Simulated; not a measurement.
# Pb3Th, a composed functional: a self-consistent calculation at fixed positions

Program: an electronic-structure code (development build), plane waves with its own PAW datasets. The cell is strained, with displaced atoms. It was generated, and needn't be a real material.

## Input

Lengths are in Å, energies in eV and positions fractional. Keys for the starting density, mixing and convergence are left out.

```yaml
crystal:
  lattice:
    - [4.894425, -0.005853, -0.000301]
    - [-0.005853, 4.890099, -0.00095]
    - [-0.000301, -0.00095, 4.885645]
  atoms:
    - { symbol: Pb, position: [0.976587, 0.499837, 0.517386] }
    - { symbol: Pb, position: [0.502408, 0.989201, 0.523594] }
    - { symbol: Pb, position: [0.538284, 0.530667, 0.994493] }
    - { symbol: Th, position: [0.992926, 0.016292, 0.00232] }
kpoints:
  mp_grid: { grid: [4, 4, 4], shift: [0.5, 0.0, 0.5] }
magnetization:
  spin_polarized: false
scf:
  occupations: { method: fermi_dirac, width: 0.058 }
  lower_state_search: "off"
hamiltonian:
  pseudopotentials: { kind: paw }
  xc: { exchange: slater, correlation: lda }
basis:
  ecutwfc: 420
```

## Result

- Free energy: -47680.2913 eV per cell, -11920.0728 eV per atom (its zero depends on the PAW datasets)
- Energy extrapolated to zero smearing: -47680.2612 eV per cell
- Valence electrons: 54
- k-points at the start of the run: 32
- Spin: not polarised

Electrons near each atom are the smooth valence density's integral over a sphere (radii in Å: Pb 1.40, Th 1.40). The spheres may overlap, only waves up to 11 Å⁻¹ are summed, and the values aren't ionic charges.

| Atom | Electrons |
|---|---|
| Pb 1 | 12.12 |
| Pb 2 | 12.10 |
| Pb 3 | 12.13 |
| Th 4 | 8.51 |

Long-wave Fourier components of the smooth valence density, as its integral over the cell times exp(-iG·r), in electrons:

| h k l | d, Å | Re | Im |
|---|---|---|---|
| 1 0 0 | 4.894 | -3.09 | 4.65 |
| 0 1 0 | 4.890 | -3.17 | 2.01 |
| 0 0 1 | 4.886 | -3.11 | 3.03 |
| 1 -1 0 | 3.463 | -3.67 | -0.21 |
| 1 0 -1 | 3.458 | -3.25 | 1.59 |
| 1 0 1 | 3.458 | -3.69 | 0.24 |
| 0 1 -1 | 3.457 | -3.40 | 0.59 |
| 0 1 1 | 3.456 | -3.68 | 0.58 |
| 1 1 0 | 3.455 | -4.44 | -5.54 |
| 1 -1 1 | 2.826 | 24.1 | -0.98 |
| 1 -1 -1 | 2.825 | 24.0 | 2.18 |
| 1 1 -1 | 2.821 | 23.1 | -0.12 |
| 1 1 1 | 2.821 | 23.6 | -3.32 |
| 2 0 0 | 2.447 | 18.8 | -0.93 |

This state isn't known to be the ground state.
